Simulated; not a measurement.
# Hg2Bi4Se8, r2SCAN: a self-consistent calculation at fixed positions

Program: an electronic-structure code (development build), plane waves with its own PAW datasets. The cell is a known structure type with other elements put in, at an estimated volume. It was generated, and needn't be a real material.

## Input

Lengths are in Å, energies in eV and positions fractional. Keys for the starting density, mixing and convergence are left out.

```yaml
crystal:
  lattice:
    - [0.0, 4.167896, 0.0]
    - [7.273286, -2.083948, 0.0]
    - [-0.471157, 2.083948, -12.648793]
  atoms:
    - { symbol: Hg, position: [0.0, 0.0, 0.0] }
    - { symbol: Hg, position: [0.0, 0.5, 0.5] }
    - { symbol: Bi, position: [0.226, 0.0841, 0.6321] }
    - { symbol: Bi, position: [0.774, 0.9159, 0.3679] }
    - { symbol: Bi, position: [0.3499, 0.5619, 0.8621] }
    - { symbol: Bi, position: [0.6501, 0.4381, 0.1379] }
    - { symbol: Se, position: [0.6859, 0.307, 0.9352] }
    - { symbol: Se, position: [0.3141, 0.693, 0.0648] }
    - { symbol: Se, position: [0.9991, 0.8281, 0.8299] }
    - { symbol: Se, position: [0.0009, 0.1719, 0.1701] }
    - { symbol: Se, position: [0.6244, 0.8208, 0.572] }
    - { symbol: Se, position: [0.3756, 0.1792, 0.428] }
    - { symbol: Se, position: [0.8432, 0.3621, 0.6757] }
    - { symbol: Se, position: [0.1568, 0.6379, 0.3243] }
kpoints:
  mp_grid: { grid: [5, 3, 2], shift: [0.5, 0.5, 0.5] }
magnetization:
  spin_polarized: false
scf:
  occupations: { method: fermi_dirac }
  lower_state_search: "off"
hamiltonian:
  pseudopotentials: { kind: paw }
  xc: r2scan
basis:
  ecutwfc: 500
```

## Result

- Free energy: -121130.0132 eV per cell, -8652.1438 eV per atom (its zero depends on the PAW datasets)
- Energy extrapolated to zero smearing: -121130.0131 eV per cell
- Valence electrons: 228
- k-points at the start of the run: 15
- Spin: not polarised

Electrons near each atom are the smooth valence density's integral over a sphere (radii in Å: Hg 1.40, Bi 1.40, Se 1.40). The spheres may overlap, only waves up to 11 Å⁻¹ are summed, and the values aren't ionic charges.

| Atom | Electrons |
|---|---|
| Hg 1 | 18.65 |
| Hg 2 | 18.63 |
| Bi 3 | 12.67 |
| Bi 4 | 12.67 |
| Bi 5 | 12.65 |
| Bi 6 | 12.65 |
| Se 7 | 15.03 |
| Se 8 | 15.03 |
| Se 9 | 15.10 |
| Se 10 | 15.10 |
| Se 11 | 15.03 |
| Se 12 | 15.03 |
| Se 13 | 15.06 |
| Se 14 | 15.06 |

Long-wave Fourier components of the smooth valence density, as its integral over the cell times exp(-iG·r), in electrons:

| h k l | d, Å | Re | Im |
|---|---|---|---|
| 0 0 1 | 12.649 | 0.79 | 0.00 |
| 0 1 0 | 7.268 | -4.50 | 0.00 |
| 0 1 -1 | 6.406 | 1.51 | 0.00 |
| 0 0 2 | 6.324 | 34.2 | 0.00 |
| 0 1 1 | 6.203 | -1.06 | 0.00 |
| 0 1 -2 | 4.862 | 24.7 | 0.00 |
| 0 1 2 | 4.686 | -12.6 | 0.00 |
| 0 0 3 | 4.216 | 1.85 | 0.00 |
| 1 0 0 | 3.963 | 32.7 | 0.00 |
| 1 -1 1 | 3.963 | 32.7 | 0.00 |
| 1 0 1 | 3.951 | -5.84 | 0.00 |
| 1 -1 0 | 3.951 | -5.84 | 0.00 |
| 0 1 -3 | 3.707 | 24.2 | 0.00 |
| 0 2 0 | 3.634 | 0.06 | 0.00 |

This state isn't known to be the ground state.
